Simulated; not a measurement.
# Bi2O4ClGd, PBE: a self-consistent calculation at fixed positions

Program: an electronic-structure code (development build), plane waves with its own PAW datasets. The cell is disordered. It was generated, and needn't be a real material.

## Input

Lengths are in Å, energies in eV and positions fractional. Keys for the starting density, mixing and convergence are left out.

```yaml
crystal:
  lattice:
    - [5.409886, 0.066062, -0.917365]
    - [-0.617393, 4.887202, 0.785655]
    - [-0.053167, 0.582656, 5.230814]
  atoms:
    - { symbol: Bi, position: [0.757895, 0.946143, 0.454843] }
    - { symbol: Bi, position: [0.981584, 0.528208, 0.275025] }
    - { symbol: O, position: [0.233234, 0.896103, 0.451742] }
    - { symbol: O, position: [0.4388, 0.812563, 0.785144] }
    - { symbol: O, position: [0.701316, 0.581695, 0.857577] }
    - { symbol: O, position: [0.675306, 0.393462, 0.58403] }
    - { symbol: Cl, position: [0.45731, 0.603219, 0.197539] }
    - { symbol: Gd, position: [0.17481, 0.190981, 0.895582] }
kpoints:
  mp_grid: { grid: [4, 4, 4], shift: [0.5, 0.0, 0.0] }
magnetization:
  spin_polarized: false
scf:
  occupations: { method: fermi_dirac }
  lower_state_search: "off"
hamiltonian:
  pseudopotentials: { kind: paw }
  xc: pbe
basis:
  ecutwfc: 420
```

## Result

- Free energy: -37456.7583 eV per cell, -4682.0948 eV per atom (its zero depends on the PAW datasets)
- Energy extrapolated to zero smearing: -37456.2653 eV per cell
- Valence electrons: 79
- k-points at the start of the run: 32
- Spin: not polarised

Electrons near each atom are the smooth valence density's integral over a sphere (radii in Å: Bi 1.40, O 0.95, Cl 1.28, Gd 1.40). The spheres may overlap, only waves up to 11 Å⁻¹ are summed, and the values aren't ionic charges.

| Atom | Electrons |
|---|---|
| Bi 1 | 12.72 |
| Bi 2 | 12.89 |
| O 3 | 5.43 |
| O 4 | 5.39 |
| O 5 | 5.42 |
| O 6 | 5.44 |
| Cl 7 | 6.33 |
| Gd 8 | 15.72 |

Long-wave Fourier components of the smooth valence density, as its integral over the cell times exp(-iG·r), in electrons:

| h k l | d, Å | Re | Im |
|---|---|---|---|
| 1 0 0 | 5.379 | 5.04 | 1.27 |
| 0 0 1 | 5.020 | -5.12 | -0.46 |
| 0 1 0 | 4.787 | -2.12 | 3.29 |
| 0 1 1 | 3.995 | 0.84 | -0.83 |
| 1 0 -1 | 3.968 | -3.36 | -6.33 |
| 1 -1 0 | 3.757 | 5.94 | 1.92 |
| 1 -1 -1 | 3.555 | 10.4 | -11.1 |
| 1 0 1 | 3.430 | 4.01 | -22.6 |
| 1 1 0 | 3.418 | -8.75 | -15.9 |
| 0 1 -1 | 3.101 | -13.3 | -14.7 |
| 1 1 1 | 2.945 | 5.47 | -11.3 |
| 1 1 -1 | 2.720 | -20.4 | -13.0 |
| 2 0 0 | 2.689 | -10.0 | -7.57 |
| 1 -1 1 | 2.654 | 12.2 | 10.8 |

This state isn't known to be the ground state.
